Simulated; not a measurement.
# Lu5Br8, PBE: a self-consistent calculation at fixed positions

Program: an electronic-structure code (development build), plane waves with its own PAW datasets. The cell is a known structure type with other elements put in, at an estimated volume. It was generated, and needn't be a real material.

## Input

Lengths are in Å, energies in eV and positions fractional. Keys for the starting density, mixing and convergence are left out.

```yaml
crystal:
  lattice:
    - [0.0, 3.784633, 0.0]
    - [1.189597, -1.892317, 9.626951]
    - [10.22991, -1.892317, 0.0]
  atoms:
    - { symbol: Lu, position: [0.5148, 0.6389, 0.3907] }
    - { symbol: Lu, position: [0.4852, 0.3611, 0.6093] }
    - { symbol: Br, position: [0.9605, 0.165, 0.756] }
    - { symbol: Br, position: [0.0395, 0.835, 0.244] }
    - { symbol: Br, position: [0.6371, 0.1758, 0.0984] }
    - { symbol: Br, position: [0.3629, 0.8242, 0.9016] }
    - { symbol: Lu, position: [0.0, 0.0, 0.0] }
    - { symbol: Br, position: [0.3324, 0.5036, 0.1612] }
    - { symbol: Br, position: [0.6676, 0.4964, 0.8388] }
    - { symbol: Br, position: [0.294, 0.1602, 0.4278] }
    - { symbol: Br, position: [0.706, 0.8398, 0.5722] }
    - { symbol: Lu, position: [0.84, 0.3546, 0.3254] }
    - { symbol: Lu, position: [0.16, 0.6454, 0.6746] }
kpoints:
  mp_grid: { grid: [5, 2, 2], shift: [0.5, 0.0, 0.5] }
magnetization:
  spin_polarized: false
scf:
  occupations: { method: gaussian, width: 0.1294 }
  lower_state_search: "off"
hamiltonian:
  pseudopotentials: { kind: paw }
  xc: pbe
basis:
  ecutwfc: 420
```

## Result

- Free energy: -95945.0797 eV per cell, -7380.3907 eV per atom (its zero depends on the PAW datasets)
- Energy extrapolated to zero smearing: -95945.0393 eV per cell
- Valence electrons: 181
- k-points at the start of the run: 10
- Spin: not polarised

Electrons near each atom are the smooth valence density's integral over a sphere (radii in Å: Lu 1.40, Br 1.40). The spheres may overlap, only waves up to 11 Å⁻¹ are summed, and the values aren't ionic charges.

| Atom | Electrons |
|---|---|
| Lu 1 | 22.86 |
| Lu 2 | 22.86 |
| Br 3 | 6.14 |
| Br 4 | 6.14 |
| Br 5 | 6.14 |
| Br 6 | 6.14 |
| Lu 7 | 22.82 |
| Br 8 | 6.15 |
| Br 9 | 6.15 |
| Br 10 | 6.16 |
| Br 11 | 6.16 |
| Lu 12 | 22.89 |
| Lu 13 | 22.89 |

Long-wave Fourier components of the smooth valence density, as its integral over the cell times exp(-iG·r), in electrons:

| h k l | d, Å | Re | Im |
|---|---|---|---|
| 0 0 1 | 10.153 | -28.8 | 0.00 |
| 0 1 0 | 9.627 | -29.7 | 0.00 |
| 0 1 1 | 7.457 | 41.3 | 0.00 |
| 0 1 -1 | 6.594 | 60.6 | 0.00 |
| 0 0 2 | 5.076 | -0.04 | 0.00 |
| 0 2 0 | 4.814 | -1.65 | 0.00 |
| 0 1 2 | 4.736 | 28.8 | 0.00 |
| 0 2 1 | 4.572 | 44.1 | 0.00 |
| 0 1 -2 | 4.279 | 37.9 | 0.00 |
| 0 2 -1 | 4.157 | 23.8 | 0.00 |
| 0 2 2 | 3.729 | 26.8 | 0.00 |
| 1 0 0 | 3.668 | -2.12 | 0.00 |
| 1 -1 -1 | 3.668 | -2.12 | 0.00 |
| 1 0 -1 | 3.638 | 11.7 | 0.00 |

This state isn't known to be the ground state.
